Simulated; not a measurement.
# Rh3Eu, PBE: a self-consistent calculation at fixed positions

Program: an electronic-structure code (development build), plane waves with its own PAW datasets. The cell is a known structure type with other elements put in, then strained and with its atoms displaced. It was generated, and needn't be a real material.

## Input

Lengths are in Å, energies in eV and positions fractional. Keys for the starting density, mixing and convergence are left out.

```yaml
crystal:
  lattice:
    - [4.464913, 0.123611, 0.053583]
    - [0.123611, 4.175576, 0.116586]
    - [0.053583, 0.116586, 4.148639]
  atoms:
    - { symbol: Rh, position: [0.012199, 0.477256, 0.552213] }
    - { symbol: Rh, position: [0.461328, 0.000223, 0.447552] }
    - { symbol: Rh, position: [0.523333, 0.407488, 0.994852] }
    - { symbol: Eu, position: [0.034828, 0.958301, 0.933397] }
kpoints:
  mp_grid: { grid: [4, 4, 4], shift: [0.5, 0.0, 0.5] }
magnetization:
  spin_polarized: false
scf:
  occupations: { method: fermi_dirac }
  lower_state_search: "off"
hamiltonian:
  pseudopotentials: { kind: paw }
  xc: pbe
basis:
  ecutwfc: 420
```

## Result

- Free energy: -27968.8543 eV per cell, -6992.2136 eV per atom (its zero depends on the PAW datasets)
- Energy extrapolated to zero smearing: -27968.4317 eV per cell
- Valence electrons: 68
- k-points at the start of the run: 32
- Spin: not polarised

Electrons near each atom are the smooth valence density's integral over a sphere (radii in Å: Rh 1.40, Eu 1.40). The spheres may overlap, only waves up to 11 Å⁻¹ are summed, and the values aren't ionic charges.

| Atom | Electrons |
|---|---|
| Rh 1 | 16.14 |
| Rh 2 | 16.11 |
| Rh 3 | 16.08 |
| Eu 4 | 14.99 |

Long-wave Fourier components of the smooth valence density, as its integral over the cell times exp(-iG·r), in electrons:

| h k l | d, Å | Re | Im |
|---|---|---|---|
| 1 0 0 | 4.458 | -0.73 | -5.12 |
| 0 1 0 | 4.166 | 0.88 | -6.02 |
| 0 0 1 | 4.143 | -0.67 | 5.41 |
| 1 1 0 | 3.133 | -1.81 | 1.69 |
| 1 0 1 | 3.070 | -2.09 | 13.5 |
| 0 1 1 | 3.022 | -0.88 | -5.59 |
| 1 0 -1 | 3.001 | -2.54 | -7.44 |
| 1 -1 0 | 2.962 | -4.32 | -11.7 |
| 0 1 -1 | 2.860 | -0.29 | 1.20 |
| 1 1 1 | 2.571 | 32.2 | 10.4 |
| 1 -1 -1 | 2.438 | 28.3 | -11.7 |
| 1 1 -1 | 2.433 | 31.7 | 3.20 |
| 1 -1 1 | 2.382 | 28.2 | -5.71 |
| 2 0 0 | 2.229 | 28.2 | -2.73 |

This state isn't known to be the ground state.
